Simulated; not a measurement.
# Ir6Sc2B2, r2SCAN: a self-consistent calculation at fixed positions

Program: an electronic-structure code (development build), plane waves with its own PAW datasets. The cell is disordered. It was generated, and needn't be a real material.

## Input

Lengths are in Å, energies in eV and positions fractional. Keys for the starting density, mixing and convergence are left out.

```yaml
crystal:
  lattice:
    - [4.94756, 0.1509, -1.045999]
    - [0.589426, 6.383161, 0.145405]
    - [0.677985, 0.453878, 4.481096]
  atoms:
    - { symbol: Ir, position: [0.164487, 0.535356, 0.289468] }
    - { symbol: Ir, position: [0.877305, 0.164585, 0.686044] }
    - { symbol: Ir, position: [0.015974, 0.062574, 0.21033] }
    - { symbol: Ir, position: [0.276547, 0.895783, 0.837722] }
    - { symbol: Ir, position: [0.262145, 0.313981, 0.894212] }
    - { symbol: Ir, position: [0.547129, 0.966965, 0.344846] }
    - { symbol: Sc, position: [0.667699, 0.406661, 0.213164] }
    - { symbol: Sc, position: [0.795257, 0.784756, 0.926564] }
    - { symbol: B, position: [0.275099, 0.211475, 0.471636] }
    - { symbol: B, position: [0.92238, 0.775881, 0.453405] }
kpoints:
  mp_grid: { grid: [4, 3, 4], shift: [0.0, 0.0, 0.0] }
magnetization:
  spin_polarized: false
scf:
  occupations: { method: cold, width: 0.0976 }
  lower_state_search: "off"
hamiltonian:
  pseudopotentials: { kind: paw }
  xc: r2scan
basis:
  ecutwfc: 500
```

## Result

- Free energy: -76284.5121 eV per cell, -7628.4512 eV per atom (its zero depends on the PAW datasets)
- Energy extrapolated to zero smearing: -76284.5118 eV per cell
- Valence electrons: 130
- k-points at the start of the run: 26
- Spin: not polarised

Electrons near each atom are the smooth valence density's integral over a sphere (radii in Å: Ir 1.40, Sc 1.40, B 1.15). The spheres may overlap, only waves up to 11 Å⁻¹ are summed, and the values aren't ionic charges.

| Atom | Electrons |
|---|---|
| Ir 1 | 16.33 |
| Ir 2 | 16.56 |
| Ir 3 | 16.87 |
| Ir 4 | 16.23 |
| Ir 5 | 16.35 |
| Ir 6 | 16.35 |
| Sc 7 | 9.87 |
| Sc 8 | 10.17 |
| B 9 | 3.32 |
| B 10 | 3.10 |

Long-wave Fourier components of the smooth valence density, as its integral over the cell times exp(-iG·r), in electrons:

| h k l | d, Å | Re | Im |
|---|---|---|---|
| 0 1 0 | 6.304 | 22.7 | -12.7 |
| 1 0 0 | 5.013 | 14.0 | -12.3 |
| 0 0 1 | 4.501 | 10.0 | -10.3 |
| 1 1 0 | 4.184 | -0.96 | 0.72 |
| 0 1 1 | 3.939 | 0.43 | 10.3 |
| 1 -1 0 | 3.707 | 2.03 | 15.2 |
| 1 0 -1 | 3.475 | -1.89 | -10.9 |
| 0 1 -1 | 3.439 | -5.33 | -6.39 |
| 1 0 1 | 3.236 | 6.45 | -7.21 |
| 0 2 0 | 3.152 | 10.5 | 9.54 |
| 1 1 1 | 3.119 | 7.30 | -0.36 |
| 1 -1 -1 | 3.075 | 14.9 | -14.1 |
| 1 1 -1 | 3.012 | -10.3 | -5.41 |
| 1 2 0 | 2.831 | 4.16 | -29.0 |

This state isn't known to be the ground state.
